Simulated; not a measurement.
# In4Br4, r2SCAN: a self-consistent calculation at fixed positions

Program: an electronic-structure code (development build), plane waves with its own PAW datasets. The cell is a known structure type with other elements put in, at an estimated volume. It was generated, and needn't be a real material.

## Input

Lengths are in Å, energies in eV and positions fractional. Keys for the starting density, mixing and convergence are left out.

```yaml
crystal:
  lattice:
    - [-3.597971, 3.597971, 4.796603]
    - [3.597971, -3.597971, 4.796603]
    - [3.597971, 3.597971, -4.796603]
  atoms:
    - { symbol: In, position: [0.0, 0.0, 0.0] }
    - { symbol: In, position: [0.0, 0.5, 0.0] }
    - { symbol: In, position: [0.5, 0.0, 0.5] }
    - { symbol: In, position: [0.0, 0.0, 0.5] }
    - { symbol: Br, position: [0.43, 0.18, 0.25] }
    - { symbol: Br, position: [0.18, 0.43, 0.75] }
    - { symbol: Br, position: [0.57, 0.82, 0.75] }
    - { symbol: Br, position: [0.82, 0.57, 0.25] }
kpoints:
  mp_grid: { grid: [3, 3, 4], shift: [0.5, 0.5, 0.5] }
magnetization:
  spin_polarized: false
scf:
  occupations: { method: fermi_dirac }
  lower_state_search: "off"
hamiltonian:
  pseudopotentials: { kind: paw }
  xc: r2scan
basis:
  ecutwfc: 500
```

## Result

- Free energy: -33618.1482 eV per cell, -4202.2685 eV per atom (its zero depends on the PAW datasets)
- Energy extrapolated to zero smearing: -33618.0554 eV per cell
- Valence electrons: 80
- k-points at the start of the run: 12
- Spin: not polarised

Electrons near each atom are the smooth valence density's integral over a sphere (radii in Å: In 1.40, Br 1.40). The spheres may overlap, only waves up to 11 Å⁻¹ are summed, and the values aren't ionic charges.

| Atom | Electrons |
|---|---|
| In 1 | 11.45 |
| In 2 | 11.46 |
| In 3 | 11.46 |
| In 4 | 11.45 |
| Br 5 | 6.24 |
| Br 6 | 6.24 |
| Br 7 | 6.24 |
| Br 8 | 6.24 |

Long-wave Fourier components of the smooth valence density, as the integral over the cell of the density times exp(-iG·r), in electrons:

| h k l | d, Å | Re | Im |
|---|---|---|---|
| 1 0 -1 | 5.756 | 16.4 | 0.00 |
| 0 1 0 | 5.756 | 16.4 | 0.00 |
| 0 1 -1 | 5.756 | -16.4 | 0.00 |
| 1 0 0 | 5.756 | 16.4 | 0.00 |
| 1 -1 1 | 3.598 | -15.4 | 0.00 |
| 1 -1 -1 | 3.598 | 15.4 | 0.00 |
| 0 2 -1 | 3.490 | 11.1 | 0.00 |
| 1 1 0 | 3.490 | -11.1 | 0.00 |
| 1 1 -2 | 3.490 | 11.1 | 0.00 |
| 2 0 -1 | 3.490 | -11.1 | 0.00 |
| 0 1 1 | 3.051 | -18.0 | 0.00 |
| 0 1 -2 | 3.051 | 18.0 | 0.00 |
| 1 0 1 | 3.051 | 18.0 | 0.00 |
| 1 0 -2 | 3.051 | 18.0 | 0.00 |

This state isn't known to be the ground state.
